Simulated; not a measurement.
# Ru4Th2, PBE: a self-consistent calculation at fixed positions

Program: an electronic-structure code (development build), plane waves with its own PAW datasets. The cell matches entry 1537794 of the Crystallography Open Database, at 0.992 times its volume per atom.

## Input

Lengths are in Å, energies in eV and positions fractional. Keys for the starting density, mixing and convergence are left out.

```yaml
crystal:
  lattice:
    - [0.0, 3.81581829, 3.81581829]
    - [3.81581829, 0.0, 3.81581829]
    - [3.81581829, 3.81581829, 0.0]
  atoms:
    - { symbol: Ru, position: [0.625, 0.625, 0.625] }
    - { symbol: Ru, position: [0.125, 0.625, 0.625] }
    - { symbol: Ru, position: [0.625, 0.625, 0.125] }
    - { symbol: Ru, position: [0.625, 0.125, 0.625] }
    - { symbol: Th, position: [0.0, 0.0, 0.0] }
    - { symbol: Th, position: [0.25, 0.25, 0.25] }
kpoints:
  mp_grid: { grid: [4, 4, 4], shift: [0.0, 0.0, 0.0] }
magnetization:
  spin_polarized: false
scf:
  occupations: { method: fermi_dirac }
  lower_state_search: "off"
hamiltonian:
  pseudopotentials: { kind: paw }
  xc: pbe
basis:
  ecutwfc: 420
```

## Result

- Free energy: -49983.9158 eV per cell, -8330.6526 eV per atom (its zero depends on the PAW datasets)
- Energy extrapolated to zero smearing: -49983.8096 eV per cell
- Valence electrons: 88
- k-points at the start of the run: 8
- Spin: not polarised

Electrons near each atom are the smooth valence density's integral over a sphere (radii in Å: Ru 1.40, Th 1.40). The spheres may overlap, only waves up to 11 Å⁻¹ are summed, and the values aren't ionic charges.

| Atom | Electrons |
|---|---|
| Ru 1 | 15.29 |
| Ru 2 | 15.29 |
| Ru 3 | 15.29 |
| Ru 4 | 15.29 |
| Th 5 | 8.72 |
| Th 6 | 8.72 |

Long-wave Fourier components of the smooth valence density, as its integral over the cell times exp(-iG·r), in electrons:

| h k l | d, Å | Re | Im |
|---|---|---|---|
| 0 0 1 | 4.406 | -10.8 | 10.8 |
| 0 1 0 | 4.406 | -10.8 | 10.8 |
| 1 0 0 | 4.406 | -10.8 | 10.8 |
| 1 1 1 | 4.406 | -10.8 | -10.8 |
| 0 1 -1 | 2.698 | 5.86 | 0.00 |
| 1 0 -1 | 2.698 | 5.86 | 0.00 |
| 1 1 2 | 2.698 | 5.86 | 0.00 |
| 1 2 1 | 2.698 | 5.86 | 0.00 |
| 1 -1 0 | 2.698 | 5.86 | 0.00 |
| 2 1 1 | 2.698 | 5.86 | 0.00 |
| 0 1 2 | 2.301 | 12.0 | 12.0 |
| 0 2 1 | 2.301 | 12.0 | 12.0 |
| 1 0 2 | 2.301 | 12.0 | 12.0 |
| 1 1 -1 | 2.301 | 12.0 | -12.0 |

This state isn't known to be the ground state.
